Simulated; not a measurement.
# SiAs2S6K2, r2SCAN: a self-consistent calculation at fixed positions

Program: an electronic-structure code (development build), plane waves with its own PAW datasets. The cell is a known structure type with other elements put in, then strained and with its atoms displaced. It was generated, and needn't be a real material.

## Input

Lengths are in Å, energies in eV and positions fractional. Keys for the starting density, mixing and convergence are left out.

```yaml
crystal:
  lattice:
    - [3.263229, 5.632809, -0.09431]
    - [-3.235879, 5.617019, -0.141646]
    - [0.050768, -0.146106, 7.035281]
  atoms:
    - { symbol: Si, position: [0.993249, 0.003324, 0.00263] }
    - { symbol: As, position: [0.329615, 0.343146, 0.05927] }
    - { symbol: As, position: [0.677428, 0.654614, 0.936106] }
    - { symbol: S, position: [0.11784, 0.22826, 0.232325] }
    - { symbol: S, position: [0.662165, 0.123496, 0.231684] }
    - { symbol: S, position: [0.214636, 0.655683, 0.23227] }
    - { symbol: S, position: [0.89165, 0.788321, 0.776392] }
    - { symbol: S, position: [0.334561, 0.892646, 0.781109] }
    - { symbol: S, position: [0.769056, 0.342553, 0.776595] }
    - { symbol: K, position: [0.334103, 0.33014, 0.611961] }
    - { symbol: K, position: [0.6616, 0.67891, 0.396353] }
kpoints:
  mp_grid: { grid: [3, 3, 3], shift: [0.0, 0.0, 0.5] }
magnetization:
  spin_polarized: false
scf:
  occupations: { method: fermi_dirac, width: 0.0212 }
  lower_state_search: "off"
hamiltonian:
  pseudopotentials: { kind: paw }
  xc: r2scan
total_charge: 2
basis:
  ecutwfc: 500
```

## Result

- Free energy: -18904.5245 eV per cell, -1718.5931 eV per atom (its zero depends on the PAW datasets)
- Energy extrapolated to zero smearing: -18904.5169 eV per cell
- Valence electrons: 86
- k-points at the start of the run: 14
- Spin: not polarised

Electrons near each atom are the smooth valence density's integral over a sphere (radii in Å: Si 1.40, As 1.40, S 1.32, K 1.40). The spheres may overlap, only waves up to 11 Å⁻¹ are summed, and the values aren't ionic charges.

| Atom | Electrons |
|---|---|
| Si 1 | 2.97 |
| As 2 | 14.25 |
| As 3 | 14.25 |
| S 4 | 5.17 |
| S 5 | 5.17 |
| S 6 | 5.28 |
| S 7 | 5.20 |
| S 8 | 5.17 |
| S 9 | 5.35 |
| K 10 | 7.84 |
| K 11 | 7.82 |

Long-wave Fourier components of the smooth valence density, as its integral over the cell times exp(-iG·r), in electrons:

| h k l | d, Å | Re | Im |
|---|---|---|---|
| 0 0 1 | 7.030 | 20.5 | 0.51 |
| 1 0 0 | 5.639 | -13.0 | 0.09 |
| 1 1 0 | 5.621 | -13.7 | 1.07 |
| 0 1 0 | 5.613 | -15.0 | -0.46 |
| 1 1 -1 | 4.483 | -10.2 | 0.00 |
| 0 1 -1 | 4.460 | 1.44 | -0.47 |
| 1 0 -1 | 4.417 | 4.60 | 0.39 |
| 1 0 1 | 4.381 | -9.79 | -0.06 |
| 0 1 1 | 4.317 | -11.8 | -0.29 |
| 1 1 1 | 4.303 | 4.29 | 0.44 |
| 0 0 2 | 3.515 | 0.83 | 1.46 |
| 2 1 0 | 3.254 | 26.4 | 0.58 |
| 1 -1 0 | 3.249 | 26.2 | -0.58 |
| 1 2 0 | 3.239 | 25.9 | -0.67 |

This state isn't known to be the ground state.
